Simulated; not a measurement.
# W, r2SCAN: a self-consistent calculation at fixed positions

Program: an electronic-structure code (development build), plane waves with its own PAW datasets. The cell matches entry 9011610 of the Crystallography Open Database, at 1.011 times its volume per atom.

## Input

Lengths are in Å, energies in eV and positions fractional. Keys for the starting density, mixing and convergence are left out.

```yaml
crystal:
  lattice:
    - [-1.58438502, 1.58438502, 1.58438502]
    - [1.58438502, -1.58438502, 1.58438502]
    - [1.58438502, 1.58438502, -1.58438502]
  atoms:
    - { symbol: W, position: [0.0, 0.0, 0.0] }
kpoints:
  mp_grid: { grid: [8, 8, 8], shift: [0.0, 0.0, 0.0] }
magnetization:
  spin_polarized: false
scf:
  occupations: { method: fermi_dirac }
  lower_state_search: "off"
hamiltonian:
  pseudopotentials: { kind: paw }
  xc: r2scan
basis:
  ecutwfc: 500
```

## Result

- Free energy: -10397.3055 eV per cell, -10397.3055 eV per atom (its zero depends on the PAW datasets)
- Energy extrapolated to zero smearing: -10397.3028 eV per cell
- Valence electrons: 14
- k-points at the start of the run: 29
- Spin: not polarised

Electrons near each atom are the smooth valence density's integral over a sphere (radii in Å: W 1.40). The spheres may overlap, only waves up to 11 Å⁻¹ are summed, and the values aren't ionic charges.

| Atom | Electrons |
|---|---|
| W 1 | 12.66 |

Long-wave Fourier components of the smooth valence density, as its integral over the cell times exp(-iG·r), in electrons:

| h k l | d, Å | Re | Im |
|---|---|---|---|
| 0 1 -1 | 2.241 | 4.79 | 0.00 |
| 1 0 0 | 2.241 | 4.79 | 0.00 |
| 0 0 1 | 2.241 | 4.79 | 0.00 |
| 0 1 0 | 2.241 | 4.79 | 0.00 |
| 1 0 -1 | 2.241 | 4.79 | 0.00 |
| 1 -1 0 | 2.241 | 4.79 | 0.00 |
| 1 1 -1 | 1.584 | 2.13 | 0.00 |
| 1 -1 1 | 1.584 | 2.13 | 0.00 |
| 1 -1 -1 | 1.584 | 2.13 | 0.00 |
| 0 1 -2 | 1.294 | 1.02 | 0.00 |
| 0 2 -1 | 1.294 | 1.02 | 0.00 |
| 1 0 1 | 1.294 | 1.02 | 0.00 |
| 1 0 -2 | 1.294 | 1.02 | 0.00 |
| 1 1 0 | 1.294 | 1.02 | 0.00 |

This state isn't known to be the ground state.
